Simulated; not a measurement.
# I4Se4As4, a composed functional: a self-consistent calculation at fixed positions

Program: an electronic-structure code (development build), plane waves with its own PAW datasets. The cell is a known structure type with other elements put in, then strained and with its atoms displaced. It was generated, and needn't be a real material.

## Input

Lengths are in Å, energies in eV and positions fractional. Keys for the starting density, mixing and convergence are left out.

```yaml
crystal:
  lattice:
    - [7.590761, -0.003109, -0.034031]
    - [-0.002977, 7.294162, 0.011086]
    - [-3.622618, 0.012209, 7.051127]
  atoms:
    - { symbol: I, position: [0.340068, 0.389443, 0.595875] }
    - { symbol: I, position: [0.659306, 0.889406, 0.893555] }
    - { symbol: I, position: [0.650309, 0.619244, 0.390268] }
    - { symbol: I, position: [0.341048, 0.108274, 0.110145] }
    - { symbol: Se, position: [0.803308, 0.358023, 0.053571] }
    - { symbol: Se, position: [0.194057, 0.857668, 0.427013] }
    - { symbol: Se, position: [0.180206, 0.652674, 0.934397] }
    - { symbol: Se, position: [0.818839, 0.152114, 0.577023] }
    - { symbol: As, position: [0.042942, 0.192349, 0.384624] }
    - { symbol: As, position: [0.963944, 0.70516, 0.11331] }
    - { symbol: As, position: [0.972494, 0.800606, 0.60447] }
    - { symbol: As, position: [0.03765, 0.296759, 0.909347] }
kpoints:
  mp_grid: { grid: [3, 3, 3], shift: [0.5, 0.0, 0.0] }
magnetization:
  spin_polarized: false
scf:
  occupations: { method: fermi_dirac }
  lower_state_search: "off"
hamiltonian:
  pseudopotentials: { kind: paw }
  xc: { exchange: pbe, correlation: pbe }
total_charge: 2
basis:
  ecutwfc: 420
```

## Result

- Free energy: -71364.0584 eV per cell, -5947.0049 eV per atom (its zero depends on the PAW datasets)
- Energy extrapolated to zero smearing: -71363.9060 eV per cell
- Valence electrons: 190
- k-points at the start of the run: 14
- Spin: not polarised

Electrons near each atom are the smooth valence density's integral over a sphere (radii in Å: I 1.40, Se 1.40, As 1.40). The spheres may overlap, only waves up to 11 Å⁻¹ are summed, and the values aren't ionic charges.

| Atom | Electrons |
|---|---|
| I 1 | 14.99 |
| I 2 | 14.99 |
| I 3 | 14.96 |
| I 4 | 15.00 |
| Se 5 | 14.75 |
| Se 6 | 14.79 |
| Se 7 | 14.74 |
| Se 8 | 14.68 |
| As 9 | 13.68 |
| As 10 | 13.74 |
| As 11 | 13.67 |
| As 12 | 13.77 |

Long-wave Fourier components of the smooth valence density, as its integral over the cell times exp(-iG·r), in electrons:

| h k l | d, Å | Re | Im |
|---|---|---|---|
| 0 1 0 | 7.294 | 2.04 | 1.10 |
| 0 0 1 | 7.035 | 1.31 | -2.22 |
| 1 0 0 | 6.736 | 41.5 | -1.75 |
| 1 0 -1 | 6.624 | 5.29 | 2.50 |
| 0 1 1 | 5.071 | -7.81 | -1.33 |
| 0 1 -1 | 5.056 | -10.2 | -0.31 |
| 1 1 0 | 4.950 | 1.16 | -1.75 |
| 1 -1 0 | 4.947 | 1.61 | -1.54 |
| 1 -1 -1 | 4.909 | -6.22 | 2.31 |
| 1 1 -1 | 4.898 | -3.98 | -2.43 |
| 1 0 1 | 4.026 | -1.41 | 3.30 |
| 1 0 -2 | 3.954 | 11.6 | 0.16 |
| 2 0 -1 | 3.795 | 0.39 | -1.03 |
| 0 2 0 | 3.647 | -41.7 | 0.25 |

This state isn't known to be the ground state.
